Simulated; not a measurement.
# Ni2Na2F6, a composed functional: a self-consistent calculation at fixed positions

Program: an electronic-structure code (development build), plane waves with its own PAW datasets. The cell is strained, with displaced atoms. It was generated, and needn't be a real material.

## Input

Lengths are in Å, energies in eV and positions fractional. Keys for the starting density, mixing and convergence are left out.

```yaml
crystal:
  lattice:
    - [3.020775, 0.007312, -0.001916]
    - [1.498254, -4.993959, -0.035971]
    - [0.004677, -0.0515, -7.341824]
  atoms:
    - { symbol: Ni, position: [0.018041, 0.992152, 0.00507] }
    - { symbol: Ni, position: [0.984057, 0.022854, 0.49743] }
    - { symbol: Na, position: [0.289519, 0.500025, 0.714911] }
    - { symbol: Na, position: [0.77177, 0.511296, 0.250841] }
    - { symbol: F, position: [0.868218, 0.142161, 0.731442] }
    - { symbol: F, position: [0.061126, 0.878409, 0.267257] }
    - { symbol: F, position: [0.718314, 0.724294, 0.947243] }
    - { symbol: F, position: [0.331382, 0.27377, 0.470347] }
    - { symbol: F, position: [0.327896, 0.240227, 0.077697] }
    - { symbol: F, position: [0.58571, 0.785073, 0.551345] }
kpoints:
  mp_grid: { grid: [4, 2, 2], shift: [0, 0, 0] }
magnetization:
  spin_polarized: false
scf:
  occupations: { method: fermi_dirac }
hamiltonian:
  pseudopotentials: { kind: paw }
  xc: { exchange: pbe, correlation: pbe, exx: { coeff: 0.324 } }
basis:
  ecutwfc: 420
```

## Result

The hybrid ran on the mesh above. Its free energy and density were then corrected to a 6×4×3 mesh, by adding the change that a PBE run showed between the two meshes.

- Free energy: -19502.3712 eV per cell, -1950.2371 eV per atom (its zero depends on the PAW datasets)
- Valence electrons: 96
- k-points at the start of the run: 12
- Spin: not polarised

Electrons near each atom are the smooth valence density's integral over a sphere (radii in Å: Ni 1.38, Na 1.40, F 0.96). The spheres may overlap, only waves up to 11 Å⁻¹ are summed, and the values aren't ionic charges.

| Atom | Electrons |
|---|---|
| Ni 1 | 17.60 |
| Ni 2 | 18.43 |
| Na 3 | 8.46 |
| Na 4 | 8.31 |
| F 5 | 6.79 |
| F 6 | 6.80 |
| F 7 | 6.75 |
| F 8 | 6.82 |
| F 9 | 6.77 |
| F 10 | 6.82 |

Long-wave Fourier components of the smooth valence density, as the integral over the cell of the density times exp(-iG·r), in electrons:

| h k l | d, Å | Re | Im |
|---|---|---|---|
| 0 0 1 | 7.341 | -4.21 | -1.07 |
| 0 1 0 | 4.997 | 24.5 | -1.66 |
| 0 1 1 | 4.158 | 1.45 | 2.55 |
| 0 1 -1 | 4.104 | -1.75 | 4.65 |
| 0 0 2 | 3.671 | 22.3 | -6.28 |
| 0 1 2 | 2.978 | 27.4 | -0.30 |
| 0 1 -2 | 2.939 | 35.8 | -1.39 |
| 1 0 0 | 2.896 | 23.2 | 0.50 |
| 1 1 0 | 2.888 | 19.0 | -0.10 |
| 1 0 -1 | 2.696 | 1.85 | 5.53 |
| 1 1 1 | 2.692 | -9.45 | 1.72 |
| 1 0 1 | 2.691 | 4.12 | -3.39 |
| 1 1 -1 | 2.682 | 3.85 | -4.00 |
| 0 2 0 | 2.499 | 16.5 | -1.60 |

This state isn't known to be the ground state. Spin polarisation was switched off, and a magnetic state may lie much lower.
